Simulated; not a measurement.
# Sb6Zr2Pt2, r2SCAN: a self-consistent calculation at fixed positions

Program: an electronic-structure code (development build), plane waves with its own PAW datasets. The cell is a known structure type with other elements put in, at an estimated volume. It was generated, and needn't be a real material.

## Input

Lengths are in Å, energies in eV and positions fractional. Keys for the starting density, mixing and convergence are left out.

```yaml
crystal:
  lattice:
    - [3.878234, 0.0, 0.0]
    - [1.939117, -6.154113, 0.0]
    - [0.0, 0.0, -9.121772]
  atoms:
    - { symbol: Sb, position: [0.916, 0.168, 0.75] }
    - { symbol: Sb, position: [0.084, 0.832, 0.25] }
    - { symbol: Zr, position: [0.2508, 0.4984, 0.75] }
    - { symbol: Zr, position: [0.7492, 0.5016, 0.25] }
    - { symbol: Sb, position: [0.6245, 0.751, 0.9553] }
    - { symbol: Sb, position: [0.3755, 0.249, 0.4553] }
    - { symbol: Sb, position: [0.3755, 0.249, 0.0447] }
    - { symbol: Sb, position: [0.6245, 0.751, 0.5447] }
    - { symbol: Pt, position: [0.0, 0.0, 0.0] }
    - { symbol: Pt, position: [0.0, 0.0, 0.5] }
kpoints:
  mp_grid: { grid: [5, 3, 2], shift: [0.0, 0.0, 0.5] }
magnetization:
  spin_polarized: false
scf:
  occupations: { method: cold, width: 0.0312 }
  lower_state_search: "off"
hamiltonian:
  pseudopotentials: { kind: paw }
  xc: r2scan
basis:
  ecutwfc: 500
```

## Result

- Free energy: -72459.9894 eV per cell, -7245.9989 eV per atom (its zero depends on the PAW datasets)
- Energy extrapolated to zero smearing: -72459.9887 eV per cell
- Valence electrons: 150
- k-points at the start of the run: 8
- Spin: not polarised

Electrons near each atom are the smooth valence density's integral over a sphere (radii in Å: Sb 1.40, Zr 1.40, Pt 1.40). The spheres may overlap, only waves up to 11 Å⁻¹ are summed, and the values aren't ionic charges.

| Atom | Electrons |
|---|---|
| Sb 1 | 13.45 |
| Sb 2 | 13.45 |
| Zr 3 | 10.02 |
| Zr 4 | 10.02 |
| Sb 5 | 13.39 |
| Sb 6 | 13.39 |
| Sb 7 | 13.39 |
| Sb 8 | 13.39 |
| Pt 9 | 17.68 |
| Pt 10 | 17.68 |

Long-wave Fourier components of the smooth valence density, as its integral over the cell times exp(-iG·r), in electrons:

| h k l | d, Å | Re | Im |
|---|---|---|---|
| 0 1 0 | 6.154 | 24.9 | 0.00 |
| 0 1 1 | 5.102 | 8.08 | 0.00 |
| 0 1 -1 | 5.102 | -8.08 | 0.00 |
| 0 0 2 | 4.561 | 27.6 | 0.00 |
| 1 0 0 | 3.699 | 13.9 | 0.00 |
| 1 1 0 | 3.699 | 13.9 | 0.00 |
| 0 1 2 | 3.664 | 29.9 | 0.00 |
| 0 1 -2 | 3.664 | 29.9 | 0.00 |
| 1 0 1 | 3.428 | -4.08 | 0.00 |
| 1 0 -1 | 3.428 | 4.08 | 0.00 |
| 1 1 1 | 3.428 | 4.10 | 0.00 |
| 1 1 -1 | 3.428 | -4.10 | 0.00 |
| 0 2 0 | 3.077 | -11.3 | 0.00 |
| 0 2 1 | 2.916 | 14.3 | 0.00 |

This state isn't known to be the ground state.
